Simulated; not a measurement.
# PbNiF6, PBE: a self-consistent calculation at fixed positions

Program: an electronic-structure code (development build), plane waves with its own PAW datasets. The cell matches entry 1527520 of the Crystallography Open Database, at 1.042 times its volume per atom.

## Input

Lengths are in Å, energies in eV and positions fractional. Keys for the starting density, mixing and convergence are left out.

```yaml
crystal:
  lattice:
    - [2.641214, 4.574715, 0.0]
    - [-2.641214, 4.574715, 0.0]
    - [0.0, -3.049807, 4.731546]
  atoms:
    - { symbol: Pb, position: [0.5, 0.5, 0.5] }
    - { symbol: Ni, position: [0.0, 0.0, 0.0] }
    - { symbol: F, position: [0.239, 0.619, 0.76] }
    - { symbol: F, position: [0.902, 0.239, 0.76] }
    - { symbol: F, position: [0.619, 0.902, 0.76] }
    - { symbol: F, position: [0.761, 0.381, 0.24] }
    - { symbol: F, position: [0.098, 0.761, 0.24] }
    - { symbol: F, position: [0.381, 0.098, 0.24] }
kpoints:
  mp_grid: { grid: [4, 4, 4], shift: [0.0, 0.0, 0.0] }
magnetization:
  spin_polarized: false
scf:
  occupations: { method: gaussian, width: 0.0157 }
  lower_state_search: "off"
hamiltonian:
  pseudopotentials: { kind: paw }
  xc: pbe
basis:
  ecutwfc: 420
```

## Result

- Free energy: -22593.5767 eV per cell, -2824.1971 eV per atom (its zero depends on the PAW datasets)
- Energy extrapolated to zero smearing: -22593.5764 eV per cell
- Valence electrons: 74
- k-points at the start of the run: 14
- Spin: not polarised

Electrons near each atom are the smooth valence density's integral over a sphere (radii in Å: Pb 1.40, Ni 1.38, F 0.96). The spheres may overlap, only waves up to 11 Å⁻¹ are summed, and the values aren't ionic charges.

| Atom | Electrons |
|---|---|
| Pb 1 | 12.03 |
| Ni 2 | 17.65 |
| F 3 | 6.67 |
| F 4 | 6.67 |
| F 5 | 6.67 |
| F 6 | 6.67 |
| F 7 | 6.67 |
| F 8 | 6.67 |

Long-wave Fourier components of the smooth valence density, as its integral over the cell times exp(-iG·r), in electrons:

| h k l | d, Å | Re | Im |
|---|---|---|---|
| 0 0 1 | 4.731 | 7.75 | 0.00 |
| 1 0 0 | 4.354 | 7.37 | 0.00 |
| 0 1 0 | 4.354 | 7.37 | 0.00 |
| 1 1 -1 | 4.354 | 7.37 | 0.00 |
| 1 0 -1 | 3.845 | 26.9 | 0.00 |
| 0 1 -1 | 3.845 | 26.9 | 0.00 |
| 1 1 0 | 3.845 | 26.9 | 0.00 |
| 0 1 1 | 2.804 | 17.2 | 0.00 |
| 1 0 1 | 2.804 | 17.2 | 0.00 |
| 1 1 -2 | 2.804 | 17.2 | 0.00 |
| 1 2 -1 | 2.641 | 4.40 | 0.00 |
| 1 -1 0 | 2.641 | 4.40 | 0.00 |
| 2 1 -1 | 2.641 | 4.40 | 0.00 |
| 1 0 -2 | 2.412 | 4.98 | 0.00 |

This state isn't known to be the ground state.
